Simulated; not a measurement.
# H4Ti2Ni2, PBE: a self-consistent calculation at fixed positions

Program: an electronic-structure code (development build), plane waves with its own PAW datasets. The cell is a known structure type with other elements put in, at an estimated volume. It was generated, and needn't be a real material.

## Input

Lengths are in Å, energies in eV and positions fractional. Keys for the starting density, mixing and convergence are left out.

```yaml
crystal:
  lattice:
    - [4.68091, 0.0, 0.0]
    - [-0.573173, 4.634668, 0.0]
    - [0.0, 0.0, 2.818687]
  atoms:
    - { symbol: H, position: [0.0, 0.0, 0.0] }
    - { symbol: Ti, position: [0.274, 0.231, 0.5] }
    - { symbol: Ti, position: [0.726, 0.769, 0.5] }
    - { symbol: H, position: [0.5, 0.0, 0.0] }
    - { symbol: H, position: [0.0, 0.5, 0.5] }
    - { symbol: H, position: [0.5, 0.5, 0.0] }
    - { symbol: Ni, position: [0.2, 0.736, 0.0] }
    - { symbol: Ni, position: [0.8, 0.264, 0.0] }
kpoints:
  mp_grid: { grid: [4, 4, 6], shift: [0.5, 0.5, 0.0] }
magnetization:
  spin_polarized: false
scf:
  occupations: { method: fermi_dirac }
  lower_state_search: "off"
hamiltonian:
  pseudopotentials: { kind: paw }
  xc: pbe
basis:
  ecutwfc: 420
```

## Result

- Free energy: -16744.6670 eV per cell, -2093.0834 eV per atom (its zero depends on the PAW datasets)
- Energy extrapolated to zero smearing: -16744.5764 eV per cell
- Valence electrons: 64
- k-points at the start of the run: 32
- Spin: not polarised

Electrons near each atom are the smooth valence density's integral over a sphere (radii in Å: H 0.66, Ti 1.40, Ni 1.38). The spheres may overlap, only waves up to 11 Å⁻¹ are summed, and the values aren't ionic charges.

| Atom | Electrons |
|---|---|
| H 1 | 0.75 |
| Ti 2 | 11.16 |
| Ti 3 | 11.16 |
| H 4 | 0.71 |
| H 5 | 0.69 |
| H 6 | 0.69 |
| Ni 7 | 18.07 |
| Ni 8 | 18.07 |

Long-wave Fourier components of the smooth valence density, as its integral over the cell times exp(-iG·r), in electrons:

| h k l | d, Å | Re | Im |
|---|---|---|---|
| 1 0 0 | 4.646 | 6.97 | 0.00 |
| 0 1 0 | 4.635 | -0.51 | 0.00 |
| 1 -1 0 | 3.503 | -12.6 | 0.00 |
| 1 1 0 | 3.096 | 10.5 | 0.00 |
| 0 0 1 | 2.819 | 13.8 | 0.00 |
| 1 0 1 | 2.410 | 8.15 | 0.00 |
| 1 0 -1 | 2.410 | 8.15 | 0.00 |
| 0 1 1 | 2.408 | -2.46 | 0.00 |
| 0 1 -1 | 2.408 | -2.46 | 0.00 |
| 2 0 0 | 2.323 | -28.0 | 0.00 |
| 0 2 0 | 2.317 | -32.3 | 0.00 |
| 1 -1 1 | 2.196 | -31.3 | 0.00 |
| 1 -1 -1 | 2.196 | -31.3 | 0.00 |
| 2 -1 0 | 2.187 | -15.9 | 0.00 |

This state isn't known to be the ground state.
